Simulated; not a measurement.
# SnTiAu, PBE: a self-consistent calculation at fixed positions

Program: an electronic-structure code (development build), plane waves with its own PAW datasets. The cell is a known structure type with other elements put in, then strained and with its atoms displaced. It was generated, and needn't be a real material.

## Input

Lengths are in Å, energies in eV and positions fractional. Keys for the starting density, mixing and convergence are left out.

```yaml
crystal:
  lattice:
    - [-0.012255, 3.152672, 3.061915]
    - [3.064795, -0.048843, 3.098504]
    - [3.010639, 3.135104, 0.005313]
  atoms:
    - { symbol: Sn, position: [0.516627, 0.483451, 0.504196] }
    - { symbol: Ti, position: [0.012462, 0.985996, 0.033513] }
    - { symbol: Au, position: [0.216396, 0.271514, 0.25066] }
kpoints:
  mp_grid: { grid: [5, 5, 5], shift: [0.0, 0.5, 0.0] }
magnetization:
  spin_polarized: false
scf:
  occupations: { method: fermi_dirac }
  lower_state_search: "off"
hamiltonian:
  pseudopotentials: { kind: paw }
  xc: pbe
basis:
  ecutwfc: 420
```

## Result

- Free energy: -21673.3685 eV per cell, -7224.4562 eV per atom (its zero depends on the PAW datasets)
- Energy extrapolated to zero smearing: -21673.3030 eV per cell
- Valence electrons: 45
- k-points at the start of the run: 63
- Spin: not polarised

Electrons near each atom are the smooth valence density's integral over a sphere (radii in Å: Sn 1.40, Ti 1.40, Au 1.40). The spheres may overlap, only waves up to 11 Å⁻¹ are summed, and the values aren't ionic charges.

| Atom | Electrons |
|---|---|
| Sn 1 | 12.53 |
| Ti 2 | 10.90 |
| Au 3 | 18.29 |

Long-wave Fourier components of the smooth valence density, as its integral over the cell times exp(-iG·r), in electrons:

| h k l | d, Å | Re | Im |
|---|---|---|---|
| 0 1 0 | 3.628 | -2.93 | -13.6 |
| 1 0 0 | 3.571 | 1.74 | -12.7 |
| 1 1 1 | 3.553 | -2.23 | 11.9 |
| 0 0 1 | 3.544 | -1.32 | -14.8 |
| 1 0 1 | 3.168 | 3.74 | -5.82 |
| 1 1 0 | 3.077 | 3.82 | -0.85 |
| 0 1 1 | 3.043 | 3.78 | 1.38 |
| 1 -1 0 | 2.218 | 18.9 | 0.67 |
| 0 1 -1 | 2.218 | 19.3 | 1.31 |
| 2 1 1 | 2.196 | 18.8 | 0.01 |
| 1 2 1 | 2.179 | 19.1 | -0.66 |
| 1 1 2 | 2.171 | 18.6 | -1.90 |
| 1 0 -1 | 2.149 | 18.6 | 1.93 |
| 1 -1 1 | 1.917 | 1.72 | -6.56 |

This state isn't known to be the ground state.
